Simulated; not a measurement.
# Tl2SnCl6, PBEsol: a self-consistent calculation at fixed positions

Program: an electronic-structure code (development build), plane waves with its own PAW datasets. The cell is a crystal's, with a point defect. It was generated, and needn't be a real material.

## Input

Lengths are in Å, energies in eV and positions fractional. Keys for the starting density, mixing and convergence are left out.

```yaml
crystal:
  lattice:
    - [0.006958, 5.142112, 5.055546]
    - [5.006748, 0.084376, 4.978129]
    - [5.043662, 5.101609, 0.047462]
  atoms:
    - { symbol: Tl, position: [0.997591, 0.013581, 0.994729] }
    - { symbol: Sn, position: [0.257185, 0.26602, 0.222002] }
    - { symbol: Tl, position: [0.748865, 0.784152, 0.72377] }
    - { symbol: Cl, position: [0.754234, 0.244378, 0.239823] }
    - { symbol: Cl, position: [0.238117, 0.752373, 0.244073] }
    - { symbol: Cl, position: [0.241319, 0.781215, 0.774285] }
    - { symbol: Cl, position: [0.741649, 0.240818, 0.775138] }
    - { symbol: Cl, position: [0.242375, 0.239151, 0.755959] }
    - { symbol: Cl, position: [0.7579, 0.764394, 0.254684] }
kpoints:
  mp_grid: { grid: [3, 3, 3], shift: [0.5, 0.0, 0.0] }
magnetization:
  spin_polarized: false
scf:
  occupations: { method: fermi_dirac }
  lower_state_search: "off"
hamiltonian:
  pseudopotentials: { kind: paw }
  xc: pbesol
total_charge: -1
basis:
  ecutwfc: 420
```

## Result

- Free energy: -34905.2127 eV per cell, -3878.3570 eV per atom (its zero depends on the PAW datasets)
- Energy extrapolated to zero smearing: -34905.1615 eV per cell
- Valence electrons: 83
- k-points at the start of the run: 14
- Spin: not polarised

Electrons near each atom are the smooth valence density's integral over a sphere (radii in Å: Tl 1.40, Sn 1.40, Cl 1.28). The spheres may overlap, only waves up to 11 Å⁻¹ are summed, and the values aren't ionic charges.

| Atom | Electrons |
|---|---|
| Tl 1 | 11.74 |
| Sn 2 | 11.88 |
| Tl 3 | 11.10 |
| Cl 4 | 6.24 |
| Cl 5 | 6.22 |
| Cl 6 | 6.31 |
| Cl 7 | 6.23 |
| Cl 8 | 6.27 |
| Cl 9 | 6.23 |

Long-wave Fourier components of the smooth valence density, as its integral over the cell times exp(-iG·r), in electrons:

| h k l | d, Å | Re | Im |
|---|---|---|---|
| 1 1 1 | 5.862 | 14.2 | 0.35 |
| 1 0 0 | 5.852 | 11.2 | -0.84 |
| 0 0 1 | 5.789 | 13.3 | -0.84 |
| 0 1 0 | 5.733 | 14.3 | -2.20 |
| 1 0 1 | 5.078 | 0.30 | -3.42 |
| 0 1 1 | 5.021 | 0.43 | -0.43 |
| 1 1 0 | 4.992 | 0.34 | 3.27 |
| 2 1 1 | 3.605 | 16.7 | -1.81 |
| 1 1 2 | 3.587 | 16.9 | 3.74 |
| 1 -1 0 | 3.555 | 16.4 | 2.00 |
| 1 0 -1 | 3.551 | 16.2 | -3.12 |
| 1 2 1 | 3.529 | 16.9 | -1.23 |
| 0 1 -1 | 3.517 | 15.6 | -7.56 |
| 2 1 2 | 3.081 | 9.14 | -1.41 |

This state isn't known to be the ground state.
